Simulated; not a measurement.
# Rb4Fe4O4, a composed functional: a self-consistent calculation at fixed positions

Program: an electronic-structure code (development build), plane waves with its own PAW datasets. The cell is a known structure type with other elements put in, at an estimated volume. It was generated, and needn't be a real material.

## Input

Lengths are in Å, energies in eV and positions fractional. Keys for the starting density, mixing and convergence are left out.

```yaml
crystal:
  lattice:
    - [0.0, 0.0, 5.79766794]
    - [4.76985442, -4.76985442, 2.89883447]
    - [4.76985442, 4.76985442, -2.89883447]
  atoms:
    - { symbol: Rb, position: [0.25, 0.18, 0.18] }
    - { symbol: Rb, position: [0.57, 0.18, 0.82] }
    - { symbol: Rb, position: [0.25, 0.82, 0.82] }
    - { symbol: Rb, position: [0.93, 0.82, 0.18] }
    - { symbol: Fe, position: [0.897, 0.203, 0.497] }
    - { symbol: Fe, position: [0.9, 0.497, 0.797] }
    - { symbol: Fe, position: [0.603, 0.797, 0.503] }
    - { symbol: Fe, position: [0.6, 0.503, 0.203] }
    - { symbol: O, position: [0.75, 0.18, 0.18] }
    - { symbol: O, position: [0.07, 0.18, 0.82] }
    - { symbol: O, position: [0.75, 0.82, 0.82] }
    - { symbol: O, position: [0.43, 0.82, 0.18] }
kpoints:
  mp_grid: { grid: [4, 3, 3], shift: [0.5, 0.0, 0.0] }
magnetization:
  spin_polarized: false
scf:
  occupations: { method: fermi_dirac }
  lower_state_search: "off"
hamiltonian:
  pseudopotentials: { kind: paw }
  xc: { exchange: rpw86, correlation: lda }
basis:
  ecutwfc: 420
```

## Result

- Free energy: -33835.9275 eV per cell, -2819.6606 eV per atom (its zero depends on the PAW datasets)
- Energy extrapolated to zero smearing: -33835.3921 eV per cell
- Valence electrons: 124
- k-points at the start of the run: 18
- Spin: not polarised

Electrons near each atom are the smooth valence density's integral over a sphere (radii in Å: Rb 1.40, Fe 1.40, O 0.95). The spheres may overlap, only waves up to 11 Å⁻¹ are summed, and the values aren't ionic charges.

| Atom | Electrons |
|---|---|
| Rb 1 | 7.58 |
| Rb 2 | 7.58 |
| Rb 3 | 7.58 |
| Rb 4 | 7.58 |
| Fe 5 | 15.16 |
| Fe 6 | 15.16 |
| Fe 7 | 15.16 |
| Fe 8 | 15.16 |
| O 9 | 5.58 |
| O 10 | 5.58 |
| O 11 | 5.58 |
| O 12 | 5.58 |

Long-wave Fourier components of the smooth valence density, as its integral over the cell times exp(-iG·r), in electrons:

| h k l | d, Å | Re | Im |
|---|---|---|---|
| 0 0 1 | 6.746 | 1.63 | 0.00 |
| 0 1 0 | 6.746 | 1.63 | 0.00 |
| 1 0 0 | 4.955 | 0.00 | 32.0 |
| 1 0 -1 | 4.955 | 0.00 | -32.0 |
| 1 1 0 | 4.955 | 0.00 | -32.0 |
| 1 1 -1 | 4.955 | 0.00 | 32.0 |
| 0 1 1 | 4.770 | -7.32 | 0.00 |
| 0 1 -1 | 4.770 | -7.32 | 0.00 |
| 1 0 -2 | 3.436 | 0.00 | -8.76 |
| 1 1 -2 | 3.436 | 0.00 | 7.81 |
| 1 2 0 | 3.436 | 0.00 | -7.81 |
| 1 2 -1 | 3.436 | 0.00 | 8.76 |
| 1 0 1 | 3.436 | 0.00 | 7.81 |
| 1 1 1 | 3.436 | 0.00 | -8.76 |

This state isn't known to be the ground state.
